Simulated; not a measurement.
# Si6Nb10, r2SCAN: a self-consistent calculation at fixed positions

Program: an electronic-structure code (development build), plane waves with its own PAW datasets. The cell is strained, with displaced atoms. It was generated, and needn't be a real material.

## Input

Lengths are in Å, energies in eV and positions fractional. Keys for the starting density, mixing and convergence are left out.

```yaml
crystal:
  lattice:
    - [0.056928, 6.60135, -0.026517]
    - [6.521342, 0.056928, 0.025526]
    - [3.266049, 3.353121, -5.980471]
  atoms:
    - { symbol: Si, position: [0.239314, 0.245328, 0.497731] }
    - { symbol: Si, position: [0.753971, 0.751924, 0.491789] }
    - { symbol: Nb, position: [0.814585, 0.311039, 0.712345] }
    - { symbol: Nb, position: [0.325491, 0.497321, 0.684838] }
    - { symbol: Nb, position: [0.500663, 0.993462, 0.696884] }
    - { symbol: Nb, position: [0.988014, 0.812936, 0.683249] }
    - { symbol: Nb, position: [0.678106, 0.509588, 0.310836] }
    - { symbol: Nb, position: [0.200243, 0.691694, 0.287837] }
    - { symbol: Nb, position: [0.00293, 0.179026, 0.30732] }
    - { symbol: Nb, position: [0.502844, 0.008271, 0.299133] }
    - { symbol: Nb, position: [0.989192, 0.002985, 0.001312] }
    - { symbol: Nb, position: [0.491583, 0.503625, 0.004762] }
    - { symbol: Si, position: [0.884012, 0.38814, 0.990572] }
    - { symbol: Si, position: [0.360061, 0.131681, 0.007952] }
    - { symbol: Si, position: [0.120196, 0.604438, 0.013689] }
    - { symbol: Si, position: [0.620579, 0.876444, 0.006838] }
kpoints:
  mp_grid: { grid: [3, 3, 3], shift: [0.0, 0.5, 0.0] }
magnetization:
  spin_polarized: false
scf:
  occupations: { method: fermi_dirac, width: 0.0369 }
  lower_state_search: "off"
hamiltonian:
  pseudopotentials: { kind: paw }
  xc: r2scan
basis:
  ecutwfc: 500
```

## Result

- Free energy: -49481.3793 eV per cell, -3092.5862 eV per atom (its zero depends on the PAW datasets)
- Energy extrapolated to zero smearing: -49481.3669 eV per cell
- Valence electrons: 154
- k-points at the start of the run: 14
- Spin: not polarised

Electrons near each atom are the smooth valence density's integral over a sphere (radii in Å: Si 1.40, Nb 1.40). The spheres may overlap, only waves up to 11 Å⁻¹ are summed, and the values aren't ionic charges.

| Atom | Electrons |
|---|---|
| Si 1 | 3.65 |
| Si 2 | 3.69 |
| Nb 3 | 11.40 |
| Nb 4 | 11.41 |
| Nb 5 | 11.32 |
| Nb 6 | 11.38 |
| Nb 7 | 11.42 |
| Nb 8 | 11.46 |
| Nb 9 | 11.49 |
| Nb 10 | 11.42 |
| Nb 11 | 11.49 |
| Nb 12 | 11.55 |
| Si 13 | 4.09 |
| Si 14 | 4.06 |
| Si 15 | 4.06 |
| Si 16 | 4.15 |

Long-wave Fourier components of the smooth valence density, as its integral over the cell times exp(-iG·r), in electrons:

| h k l | d, Å | Re | Im |
|---|---|---|---|
| 0 0 1 | 5.980 | -1.04 | -1.42 |
| 1 0 1 | 5.799 | -2.22 | 0.77 |
| 1 0 0 | 5.759 | -1.52 | 0.48 |
| 0 1 0 | 5.744 | 0.54 | 0.48 |
| 0 1 1 | 5.706 | 0.94 | -1.56 |
| 1 1 1 | 4.680 | -3.47 | -1.03 |
| 1 -1 0 | 4.599 | -1.17 | 2.84 |
| 1 1 2 | 3.685 | 18.9 | 1.64 |
| 1 1 0 | 3.685 | 17.8 | 0.10 |
| 1 -1 1 | 3.665 | 12.9 | 0.91 |
| 1 -1 -1 | 3.626 | 13.0 | 2.00 |
| 1 0 2 | 3.425 | -1.53 | -0.46 |
| 0 1 -1 | 3.413 | -1.33 | -0.23 |
| 1 0 -1 | 3.400 | 2.43 | -0.73 |

This state isn't known to be the ground state.
